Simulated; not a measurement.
# ThPd2Ge2, HSE06: a self-consistent calculation at fixed positions

Program: an electronic-structure code (development build), plane waves with its own PAW datasets. The cell is strained, with displaced atoms. It was generated, and needn't be a real material.

## Input

Lengths are in Å, energies in eV and positions fractional. Keys for the starting density, mixing and convergence are left out.

```yaml
crystal:
  lattice:
    - [-0.119206, 4.436455, -0.076528]
    - [4.322792, -0.119206, -0.091429]
    - [2.209336, 2.248641, -5.177627]
  atoms:
    - { symbol: Th, position: [0.008473, 0.998042, 0.004476], spin: 0.0 }
    - { symbol: Pd, position: [0.739897, 0.267185, 0.502086], spin: 1.0 }
    - { symbol: Pd, position: [0.275223, 0.761826, 0.477866], spin: 1.0 }
    - { symbol: Ge, position: [0.366108, 0.408676, 0.254746], spin: 0.0 }
    - { symbol: Ge, position: [0.628241, 0.62646, 0.756201], spin: 0.0 }
kpoints:
  mp_grid: { grid: [3, 3, 2], shift: [0, 0, 0] }
magnetization:
  spin_polarized: true
scf:
  occupations: { method: fermi_dirac }
hamiltonian:
  pseudopotentials: { kind: paw }
  xc: hse06
basis:
  ecutwfc: 420
```

## Result

The hybrid ran on the mesh above. Its free energy and density were then corrected to a 5×5×4 mesh, by adding the change that a PBE run showed between the two meshes.

- Free energy: -35782.7944 eV per cell, -7156.5589 eV per atom (its zero depends on the PAW datasets)
- Valence electrons: 76
- k-points at the start of the run: 10
- Spin: collinear, with every site's spin moment under 0.01 μB

Electrons near each atom are the smooth valence density's integral over a sphere (radii in Å: Th 1.40, Pd 1.40, Ge 1.40). The spheres may overlap, only waves up to 11 Å⁻¹ are summed, and the values aren't ionic charges.

| Atom | Electrons |
|---|---|
| Th 1 | 8.35 |
| Pd 2 | 17.55 |
| Pd 3 | 17.54 |
| Ge 4 | 13.26 |
| Ge 5 | 13.12 |

Long-wave Fourier components of the smooth valence density, as its integral over the cell times exp(-iG·r), in electrons:

| h k l | d, Å | Re | Im |
|---|---|---|---|
| 0 0 1 | 5.088 | -22.8 | -2.16 |
| 1 0 1 | 4.117 | -9.44 | -0.23 |
| 0 1 1 | 4.036 | -5.39 | 1.88 |
| 1 0 0 | 4.008 | -12.3 | -0.43 |
| 0 1 0 | 3.912 | -11.7 | 2.01 |
| 1 -1 0 | 3.180 | -0.51 | 1.20 |
| 1 1 1 | 3.008 | -0.62 | -0.93 |
| 1 0 2 | 2.742 | 16.2 | -0.90 |
| 0 1 2 | 2.725 | 13.1 | -2.76 |
| 1 -1 -1 | 2.704 | 21.4 | -0.93 |
| 1 -1 1 | 2.690 | 26.6 | 2.23 |
| 1 1 2 | 2.655 | 22.7 | -0.36 |
| 1 0 -1 | 2.647 | 19.6 | 0.18 |
| 0 1 -1 | 2.612 | 12.5 | -0.54 |

This state isn't known to be the ground state.
